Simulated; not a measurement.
# O2Pa2, r2SCAN +U: a self-consistent calculation at fixed positions

Program: an electronic-structure code (development build), plane waves with its own PAW datasets. The cell is strained, with displaced atoms. It was generated, and needn't be a real material.

## Input

Lengths are in Å, energies in eV and positions fractional. Keys for the starting density, mixing and convergence are left out.

```yaml
crystal:
  lattice:
    - [-2.482754, 0.001032, 2.482945]
    - [2.484017, -0.000686, 2.484207]
    - [-0.001718, 4.969911, 0.000346]
  atoms:
    - { symbol: O, position: [0.054356, 0.009648, 0.496822] }
    - { symbol: O, position: [0.454302, 0.500679, 0.970896] }
    - { symbol: Pa, position: [0.025386, 0.989395, 0.001784] }
    - { symbol: Pa, position: [0.502244, 0.503783, 0.506724] }
kpoints:
  mp_grid: { grid: [5, 5, 4], shift: [0.0, 0.0, 0.5] }
magnetization:
  spin_polarized: false
scf:
  occupations: { method: fermi_dirac }
  lower_state_search: "off"
hamiltonian:
  pseudopotentials: { kind: paw }
  xc: r2scan
  hubbard:
    projectors: all-electron-ortho-atomic
    sites:
      - { species: Pa, l: f, u_eff: 2.8 }
      - { species: O, l: p, u_eff: 5.88 }
basis:
  ecutwfc: 500
```

## Result

- Free energy: -28447.6575 eV per cell, -7111.9144 eV per atom (its zero depends on the PAW datasets)
- Energy extrapolated to zero smearing: -28447.5903 eV per cell
- Valence electrons: 38
- k-points at the start of the run: 50
- Spin: not polarised

Electrons near each atom are the smooth valence density's integral over a sphere (radii in Å: O 0.95, Pa 1.40). The spheres may overlap, only waves up to 11 Å⁻¹ are summed, and the values aren't ionic charges.

| Atom | Electrons |
|---|---|
| O 1 | 5.86 |
| O 2 | 5.88 |
| Pa 3 | 9.78 |
| Pa 4 | 9.78 |

Eigenvalues of the Hubbard occupation matrices (for one spin):

- O 1 2p: 0.82 0.82 0.82
- O 2 2p: 0.81 0.81 0.82
- Pa 3 5f: 0.04 0.04 0.05 0.10 0.12 0.18 0.20
- Pa 4 5f: 0.04 0.05 0.05 0.11 0.13 0.15 0.20

Long-wave Fourier components of the smooth valence density, as the integral over the cell of the density times exp(-iG·r), in electrons:

| h k l | d, Å | Re | Im |
|---|---|---|---|
| 0 0 1 | 4.970 | -0.08 | 1.14 |
| 0 1 0 | 3.513 | -0.01 | 0.28 |
| 1 0 0 | 3.511 | -0.15 | -3.83 |
| 0 1 -1 | 2.869 | -0.14 | 1.57 |
| 1 0 1 | 2.869 | 0.40 | -1.56 |
| 0 1 1 | 2.868 | -0.17 | -0.64 |
| 1 0 -1 | 2.867 | 0.02 | 0.59 |
| 0 0 2 | 2.485 | 13.6 | 1.21 |
| 1 1 0 | 2.484 | 13.4 | -0.83 |
| 1 -1 0 | 2.483 | 13.5 | -0.61 |
| 1 -1 1 | 2.222 | -0.33 | 2.09 |
| 1 1 1 | 2.222 | -0.13 | 2.87 |
| 1 1 -1 | 2.221 | 0.29 | 1.59 |
| 1 -1 -1 | 2.221 | 0.08 | 0.81 |

This state isn't known to be the ground state.
